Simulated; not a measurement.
# Y2Ge2K2S8, r2SCAN: a self-consistent calculation at fixed positions

Program: an electronic-structure code (development build), plane waves with its own PAW datasets. The cell is strained, with displaced atoms. It was generated, and needn't be a real material.

## Input

Lengths are in Å, energies in eV and positions fractional. Keys for the starting density, mixing and convergence are left out.

```yaml
crystal:
  lattice:
    - [6.570171, -0.019171, -0.002969]
    - [-0.019807, 6.769717, -0.035881]
    - [-2.734123, -0.036269, 8.331896]
  atoms:
    - { symbol: "Y", position: [0.233705, 0.480038, 0.557937] }
    - { symbol: "Y", position: [0.781725, 0.975174, 0.460225] }
    - { symbol: Ge, position: [0.787625, 0.499757, 0.674598] }
    - { symbol: Ge, position: [0.236107, 0.01142, 0.3345] }
    - { symbol: K, position: [0.264864, 0.481213, 0.059771] }
    - { symbol: K, position: [0.738221, 0.001138, 0.913836] }
    - { symbol: S, position: [0.585146, 0.505608, 0.809051] }
    - { symbol: S, position: [0.422339, 0.006403, 0.17312] }
    - { symbol: S, position: [0.035068, 0.779591, 0.710533] }
    - { symbol: S, position: [0.964424, 0.263887, 0.280686] }
    - { symbol: S, position: [0.986849, 0.263233, 0.71233] }
    - { symbol: S, position: [0.015258, 0.746778, 0.299709] }
    - { symbol: S, position: [0.56576, 0.588243, 0.430518] }
    - { symbol: S, position: [0.450981, 0.096274, 0.592874] }
kpoints:
  mp_grid: { grid: [3, 3, 2], shift: [0.5, 0.0, 0.5] }
magnetization:
  spin_polarized: false
scf:
  occupations: { method: methfessel_paxton, width: 0.0227 }
  lower_state_search: "off"
hamiltonian:
  pseudopotentials: { kind: paw }
  xc: r2scan
basis:
  ecutwfc: 500
```

## Result

- Free energy: -26675.9046 eV per cell, -1905.4218 eV per atom (its zero depends on the PAW datasets)
- Energy extrapolated to zero smearing: -26675.9046 eV per cell
- Valence electrons: 116
- k-points at the start of the run: 9
- Spin: not polarised

Electrons near each atom are the smooth valence density's integral over a sphere (radii in Å: Y 1.40, Ge 1.40, K 1.40, S 1.32). The spheres may overlap, only waves up to 11 Å⁻¹ are summed, and the values aren't ionic charges.

| Atom | Electrons |
|---|---|
| Y 1 | 8.72 |
| Y 2 | 8.70 |
| Ge 3 | 13.69 |
| Ge 4 | 13.23 |
| K 5 | 7.80 |
| K 6 | 7.80 |
| S 7 | 5.59 |
| S 8 | 5.41 |
| S 9 | 5.35 |
| S 10 | 5.29 |
| S 11 | 5.59 |
| S 12 | 5.37 |
| S 13 | 5.38 |
| S 14 | 5.35 |

Long-wave Fourier components of the smooth valence density, as the integral over the cell of the density times exp(-iG·r), in electrons:

| h k l | d, Å | Re | Im |
|---|---|---|---|
| 0 0 1 | 8.330 | -26.8 | 3.53 |
| 0 1 0 | 6.769 | -0.18 | -1.85 |
| 1 0 0 | 6.242 | 6.99 | 0.25 |
| 1 0 -1 | 5.969 | 18.4 | -1.31 |
| 0 1 -1 | 5.281 | -2.11 | 22.0 |
| 0 1 1 | 5.226 | 1.30 | -24.5 |
| 1 -1 0 | 4.609 | 1.79 | -2.23 |
| 1 1 0 | 4.569 | -3.75 | -1.45 |
| 1 -1 -1 | 4.479 | -3.28 | 10.8 |
| 1 1 -1 | 4.475 | 5.04 | 7.82 |
| 1 0 1 | 4.381 | -27.1 | 0.30 |
| 0 0 2 | 4.165 | -8.15 | -0.48 |
| 1 0 -2 | 4.107 | -8.90 | -2.01 |
| 1 -1 1 | 3.698 | -2.27 | 8.38 |

This state isn't known to be the ground state.
